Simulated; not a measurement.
# CoCl2, HSE06: a self-consistent calculation at fixed positions

Program: an electronic-structure code (development build), plane waves with its own PAW datasets. The cell is strained, with displaced atoms. It was generated, and needn't be a real material.

## Input

Lengths are in Å, energies in eV and positions fractional. Keys for the starting density, mixing and convergence are left out.

```yaml
crystal:
  lattice:
    - [3.482132, -0.020138, 0.018308]
    - [-1.758506, 3.053233, 0.068399]
    - [-1.717063, 1.170294, 5.795779]
  atoms:
    - { symbol: Co, position: [0.96619, 0.013079, 0.995227], spin: 3.0 }
    - { symbol: Cl, position: [0.54237, 0.387649, 0.71899] }
    - { symbol: Cl, position: [0.368688, 0.574849, 0.242042] }
kpoints:
  mp_grid: { grid: [4, 4, 2], shift: [0, 0, 0] }
magnetization:
  spin_polarized: true
scf:
  occupations: { method: methfessel_paxton, width: 0.0713 }
hamiltonian:
  pseudopotentials: { kind: paw }
  xc: hse06
basis:
  ecutwfc: 420
```

## Result

The hybrid ran on the mesh above. Its free energy and density were then corrected to a 6×6×3 mesh, by adding the change that a PBE run showed between the two meshes.

- Free energy: -7287.5130 eV per cell, -2429.1710 eV per atom (its zero depends on the PAW datasets)
- Valence electrons: 31
- k-points at the start of the run: 20
- Spin: collinear
- Total spin moment of the cell: about 3.0 μB

Electrons near each atom are the smooth valence density's integral over a sphere (radii in Å: Co 1.39, Cl 1.28). The spheres may overlap, only waves up to 11 Å⁻¹ are summed, and the values aren't ionic charges. The spin moments are the program's own, from other spheres that don't overlap.

| Atom | Electrons | Spin moment, μB |
|---|---|---|
| Co 1 | 15.90 | 2.69 |
| Cl 2 | 6.26 | 0.10 |
| Cl 3 | 6.29 | 0.11 |

Long-wave Fourier components of the smooth valence density, as its integral over the cell times exp(-iG·r), in electrons:

| h k l | d, Å | Re | Im |
|---|---|---|---|
| 0 0 1 | 5.773 | 14.4 | 0.40 |
| 1 -1 -1 | 3.000 | 5.39 | 3.00 |
| 1 0 0 | 2.979 | 6.36 | 0.96 |
| 0 1 0 | 2.969 | 6.61 | -1.70 |
| 0 1 1 | 2.915 | 16.2 | 0.33 |
| 0 0 2 | 2.887 | 5.77 | -0.90 |
| 1 -1 0 | 2.852 | 14.2 | 3.94 |
| 1 0 -1 | 2.810 | 15.4 | 2.74 |
| 1 0 1 | 2.510 | 8.71 | 1.75 |
| 1 -1 -2 | 2.505 | 9.38 | 2.78 |
| 0 1 -1 | 2.431 | 8.52 | -1.25 |
| 0 1 2 | 2.345 | 14.0 | 0.92 |
| 1 -1 1 | 2.266 | 13.4 | 4.37 |
| 1 0 -2 | 2.233 | 13.4 | 1.70 |

This state isn't known to be the ground state.
